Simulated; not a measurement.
# Mg2Li2Be2, a composed functional: a self-consistent calculation at fixed positions

Program: an electronic-structure code (development build), plane waves with its own PAW datasets. The cell is a known structure type with other elements put in, at an estimated volume. It was generated, and needn't be a real material.

## Input

Lengths are in Å, energies in eV and positions fractional. Keys for the starting density, mixing and convergence are left out.

```yaml
crystal:
  lattice:
    - [3.618057, 0.0, 0.0]
    - [0.0, 3.618057, 0.0]
    - [0.0, 0.0, 6.001786]
  atoms:
    - { symbol: Mg, position: [0.0, 0.5, 0.7783] }
    - { symbol: Mg, position: [0.5, 0.0, 0.2217] }
    - { symbol: Li, position: [0.0, 0.5, 0.353] }
    - { symbol: Li, position: [0.5, 0.0, 0.647] }
    - { symbol: Be, position: [0.0, 0.0, 0.0] }
    - { symbol: Be, position: [0.5, 0.5, 0.0] }
kpoints:
  mp_grid: { grid: [3, 3, 2], shift: [0, 0, 0] }
magnetization:
  spin_polarized: false
scf:
  occupations: { method: fermi_dirac, width: 0.024 }
hamiltonian:
  pseudopotentials: { kind: paw }
  xc: { exchange: pbe, correlation: pbe, exx: { coeff: 0.16 } }
basis:
  ecutwfc: 420
```

## Result

The hybrid ran on the mesh above. Its free energy and density were then corrected to a 5×5×3 mesh, by adding the change that a PBE run showed between the two meshes.

- Free energy: -4439.4443 eV per cell, -739.9074 eV per atom (its zero depends on the PAW datasets)
- Valence electrons: 30
- k-points at the start of the run: 6
- Spin: not polarised

Electrons near each atom are the smooth valence density's integral over a sphere (radii in Å: Mg 1.40, Li 1.40, Be 1.31). The spheres may overlap, only waves up to 11 Å⁻¹ are summed, and the values aren't ionic charges.

| Atom | Electrons |
|---|---|
| Mg 1 | 9.39 |
| Mg 2 | 9.39 |
| Li 3 | 2.88 |
| Li 4 | 2.88 |
| Be 5 | 2.04 |
| Be 6 | 2.04 |

Long-wave Fourier components of the smooth valence density, as its integral over the cell times exp(-iG·r), in electrons:

| h k l | d, Å | Re | Im |
|---|---|---|---|
| 0 0 1 | 6.002 | 3.22 | 0.00 |
| 0 1 1 | 3.099 | 0.00 | -11.1 |
| 0 1 -1 | 3.099 | 0.00 | 11.1 |
| 1 0 1 | 3.099 | 0.00 | 11.1 |
| 1 0 -1 | 3.099 | 0.00 | -11.1 |
| 0 0 2 | 3.001 | -13.2 | 0.00 |
| 1 1 0 | 2.558 | -15.8 | 0.00 |
| 1 -1 0 | 2.558 | -15.8 | 0.00 |
| 0 1 2 | 2.310 | 0.00 | -7.45 |
| 0 1 -2 | 2.310 | 0.00 | 7.45 |
| 1 0 2 | 2.310 | 0.00 | 7.45 |
| 1 0 -2 | 2.310 | 0.00 | -7.45 |
| 0 0 3 | 2.001 | -3.06 | 0.00 |
| 1 1 2 | 1.947 | 11.4 | 0.00 |

This state isn't known to be the ground state.
